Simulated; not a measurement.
# Ga7Be4Te, r2SCAN: a self-consistent calculation at fixed positions

Program: an electronic-structure code (development build), plane waves with its own PAW datasets. The cell is a crystal's, with a point defect. It was generated, and needn't be a real material.

## Input

Lengths are in Å, energies in eV and positions fractional. Keys for the starting density, mixing and convergence are left out.

```yaml
crystal:
  lattice:
    - [0.04073, 4.511168, 4.564388]
    - [4.528948, 0.049472, 4.555645]
    - [4.509113, 4.482591, 0.069307]
  atoms:
    - { symbol: Ga, position: [0.72172, 0.770743, 0.738481] }
    - { symbol: Be, position: [0.708824, 0.270922, 0.23985] }
    - { symbol: Ga, position: [0.754506, 0.201827, 0.772906] }
    - { symbol: Ga, position: [0.230403, 0.779581, 0.759684] }
    - { symbol: Ga, position: [0.222835, 0.749041, 0.263252] }
    - { symbol: Ga, position: [0.772169, 0.786982, 0.217499] }
    - { symbol: Ga, position: [0.234978, 0.256233, 0.749226] }
    - { symbol: Be, position: [0.666591, 0.609691, 0.598397] }
    - { symbol: Ga, position: [0.135699, 0.635678, 0.636818] }
    - { symbol: Be, position: [0.631532, 0.63341, 0.121626] }
    - { symbol: Be, position: [0.568443, 0.164227, 0.598611] }
    - { symbol: Te, position: [0.008627, 0.990823, 0.035844] }
kpoints:
  mp_grid: { grid: [4, 4, 4], shift: [0.5, 0.0, 0.0] }
magnetization:
  spin_polarized: false
scf:
  occupations: { method: fermi_dirac }
  lower_state_search: "off"
hamiltonian:
  pseudopotentials: { kind: paw }
  xc: r2scan
basis:
  ecutwfc: 500
```

## Result

- Free energy: -33870.6166 eV per cell, -2822.5514 eV per atom (its zero depends on the PAW datasets)
- Energy extrapolated to zero smearing: -33870.5490 eV per cell
- Valence electrons: 115
- k-points at the start of the run: 32
- Spin: not polarised

Electrons near each atom are the smooth valence density's integral over a sphere (radii in Å: Ga 1.40, Be 1.31, Te 1.40). The spheres may overlap, only waves up to 11 Å⁻¹ are summed, and the values aren't ionic charges.

| Atom | Electrons |
|---|---|
| Ga 1 | 12.78 |
| Be 2 | 2.15 |
| Ga 3 | 12.38 |
| Ga 4 | 13.04 |
| Ga 5 | 13.48 |
| Ga 6 | 13.07 |
| Ga 7 | 13.12 |
| Be 8 | 2.66 |
| Ga 9 | 13.90 |
| Be 10 | 2.58 |
| Be 11 | 3.07 |
| Te 12 | 15.72 |

Long-wave Fourier components of the smooth valence density, as its integral over the cell times exp(-iG·r), in electrons:

| h k l | d, Å | Re | Im |
|---|---|---|---|
| 1 1 1 | 5.256 | 7.50 | -11.8 |
| 1 0 0 | 5.193 | 21.3 | -5.04 |
| 0 1 0 | 5.179 | 13.0 | 31.2 |
| 0 0 1 | 5.149 | 6.72 | 27.6 |
| 1 1 0 | 4.524 | 14.4 | 16.7 |
| 0 1 1 | 4.498 | 31.5 | -7.87 |
| 1 0 1 | 4.472 | 15.2 | 7.32 |
| 1 2 1 | 3.212 | 17.7 | 6.75 |
| 2 1 1 | 3.208 | -16.7 | 1.61 |
| 1 1 2 | 3.178 | 16.5 | -2.24 |
| 1 0 -1 | 3.169 | 0.55 | 6.40 |
| 1 -1 0 | 3.164 | 1.01 | 1.51 |
| 0 1 -1 | 3.153 | 1.51 | -0.50 |
| 2 2 1 | 2.748 | 6.43 | 7.27 |

This state isn't known to be the ground state.
